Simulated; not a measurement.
# VTe2Na, PBE +U with spin-orbit coupling: a self-consistent calculation at fixed positions

Program: an electronic-structure code (development build), plane waves with its own PAW datasets. The cell is a known structure type with other elements put in, at an estimated volume. It was generated, and needn't be a real material.

## Input

Lengths are in Å, energies in eV and positions fractional. Keys for the starting density, mixing and convergence are left out.

```yaml
crystal:
  lattice:
    - [1.849175, 3.202863, 0.0]
    - [-1.849175, 3.202863, 0.0]
    - [0.0, -2.135238, 7.744504]
  atoms:
    - { symbol: V, position: [0.0, 0.0, 0.0], spin: 2, spin_axis: [0.72153, -0.03887, -0.69129] }
    - { symbol: Te, position: [0.61, 0.61, 0.83] }
    - { symbol: Na, position: [0.83, 0.83, 0.49] }
    - { symbol: Te, position: [0.4, 0.4, 0.2] }
kpoints:
  mp_grid: { grid: [6, 6, 3], shift: [0.5, 0.5, 0.0] }
magnetization:
  noncollinear: true
  spin_orbit: true
scf:
  occupations: { method: fermi_dirac, width: 0.0134 }
hamiltonian:
  pseudopotentials: { kind: paw_fr }
  xc: pbe
  hubbard:
    projectors: all-electron-ortho-atomic
    sites: [{ species: V, l: d, u_eff: 6.82 }]
basis:
  ecutwfc: 420
```

## Result

- Free energy: -18360.7031 eV per cell, -4590.1758 eV per atom (its zero depends on the PAW datasets)
- Energy extrapolated to zero smearing: -18360.7026 eV per cell
- Valence electrons: 54
- k-points at the start of the run: 108
- Spin: spinor wavefunctions
- Total spin moment of the cell: about (2.8, 0.0, 0.0) μB

Electrons near each atom are the smooth valence density's integral over a sphere (radii in Å: V 1.40, Te 1.40, Na 1.40). The spheres may overlap, only waves up to 11 Å⁻¹ are summed, and the values aren't ionic charges. The spin moments are the program's own, under a smooth weight round each atom that overlaps its neighbours', so an atom can show some of a neighbour's spin and they needn't add up to the total.

| Atom | Electrons | Spin moment (x, y, z), μB |
|---|---|---|
| V 1 | 12.59 | 2.42, -0.02, 0.01 |
| Te 2 | 14.44 | -0.01, 0.00, 0.00 |
| Na 3 | 8.26 | 0.00, 0.00, 0.00 |
| Te 4 | 14.34 | -0.04, 0.00, 0.00 |

Eigenvalues of the Hubbard occupation matrices (spin and orbital together):

- V 1 3d: 0.04 0.04 0.04 0.18 0.18 0.32 0.33 0.95 0.95 0.97

Long-wave Fourier components of the smooth valence density, as its integral over the cell times exp(-iG·r), in electrons:

| h k l | d, Å | Re | Im |
|---|---|---|---|
| 0 0 1 | 7.745 | 15.2 | -1.60 |
| 0 0 2 | 3.872 | 1.58 | 3.88 |
| 0 1 0 | 3.173 | -3.65 | 6.48 |
| 1 0 0 | 3.173 | -3.65 | 6.48 |
| 1 1 -1 | 3.173 | -3.65 | -6.48 |
| 0 1 -1 | 3.088 | 9.85 | -5.38 |
| 1 0 -1 | 3.088 | 9.85 | -5.38 |
| 1 1 0 | 3.088 | 9.85 | 5.38 |
| 0 1 1 | 2.805 | -10.1 | -3.91 |
| 1 0 1 | 2.805 | -10.1 | -3.91 |
| 1 1 -2 | 2.805 | -10.1 | 3.91 |
| 1 1 1 | 2.637 | 27.5 | -7.66 |
| 0 1 -2 | 2.637 | 27.5 | 7.66 |
| 1 0 -2 | 2.637 | 27.5 | 7.66 |

This state isn't known to be the ground state.
